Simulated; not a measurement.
# Cu4Ge4Ce4, PBE: a self-consistent calculation at fixed positions

Program: an electronic-structure code (development build), plane waves with its own PAW datasets. The cell is strained, with displaced atoms. It was generated, and needn't be a real material.

## Input

Lengths are in Å, energies in eV and positions fractional. Keys for the starting density, mixing and convergence are left out.

```yaml
crystal:
  lattice:
    - [6.355649, 4.073733, -0.136973]
    - [-2.060671, 3.973483, 0.066574]
    - [1.960148, 4.056952, 8.0811]
  atoms:
    - { symbol: Cu, position: [0.059649, 0.353834, 0.264292] }
    - { symbol: Cu, position: [0.569647, 0.859304, 0.258164] }
    - { symbol: Cu, position: [0.466355, 0.121418, 0.764549] }
    - { symbol: Cu, position: [0.967646, 0.611504, 0.75767] }
    - { symbol: Ge, position: [0.261526, 0.628683, 0.782713] }
    - { symbol: Ge, position: [0.788057, 0.136059, 0.733804] }
    - { symbol: Ge, position: [0.228778, 0.865748, 0.263542] }
    - { symbol: Ge, position: [0.711024, 0.385748, 0.234623] }
    - { symbol: Ce, position: [0.004955, 0.946366, 0.988556] }
    - { symbol: Ce, position: [0.502811, 0.515695, 0.99116] }
    - { symbol: Ce, position: [0.236737, 0.270479, 0.504379] }
    - { symbol: Ce, position: [0.743343, 0.78599, 0.493646] }
kpoints:
  mp_grid: { grid: [3, 4, 3], shift: [0.5, 0.0, 0.0] }
magnetization:
  spin_polarized: false
scf:
  occupations: { method: fermi_dirac }
  lower_state_search: "off"
hamiltonian:
  pseudopotentials: { kind: paw }
  xc: pbe
basis:
  ecutwfc: 420
```

## Result

- Free energy: -69988.4193 eV per cell, -5832.3683 eV per atom (its zero depends on the PAW datasets)
- Energy extrapolated to zero smearing: -69987.8939 eV per cell
- Valence electrons: 180
- k-points at the start of the run: 19
- Spin: not polarised

Electrons near each atom are the smooth valence density's integral over a sphere (radii in Å: Cu 1.40, Ge 1.40, Ce 1.40). The spheres may overlap, only waves up to 11 Å⁻¹ are summed, and the values aren't ionic charges.

| Atom | Electrons |
|---|---|
| Cu 1 | 18.45 |
| Cu 2 | 18.60 |
| Cu 3 | 18.53 |
| Cu 4 | 18.55 |
| Ge 5 | 13.09 |
| Ge 6 | 13.01 |
| Ge 7 | 12.99 |
| Ge 8 | 13.02 |
| Ce 9 | 9.32 |
| Ce 10 | 9.25 |
| Ce 11 | 9.24 |
| Ce 12 | 9.25 |

Long-wave Fourier components of the smooth valence density, as its integral over the cell times exp(-iG·r), in electrons:

| h k l | d, Å | Re | Im |
|---|---|---|---|
| 0 0 1 | 8.109 | 1.46 | 0.94 |
| 1 0 0 | 6.919 | 1.62 | 0.17 |
| 1 0 1 | 6.720 | -1.10 | 1.68 |
| 1 0 -1 | 4.470 | -4.00 | -4.61 |
| 0 1 1 | 4.332 | -1.92 | 3.96 |
| 1 0 2 | 4.311 | 9.86 | -1.24 |
| 0 1 0 | 4.261 | -1.36 | 2.53 |
| 0 0 2 | 4.055 | -80.6 | 13.1 |
| 1 1 1 | 3.998 | -29.1 | 4.16 |
| 2 0 1 | 3.757 | -26.1 | 11.1 |
| 1 -1 0 | 3.686 | -28.7 | 5.29 |
| 1 1 2 | 3.598 | 17.3 | -2.58 |
| 1 1 0 | 3.573 | -19.4 | 2.88 |
| 0 1 2 | 3.494 | -5.25 | 1.88 |

This state isn't known to be the ground state.
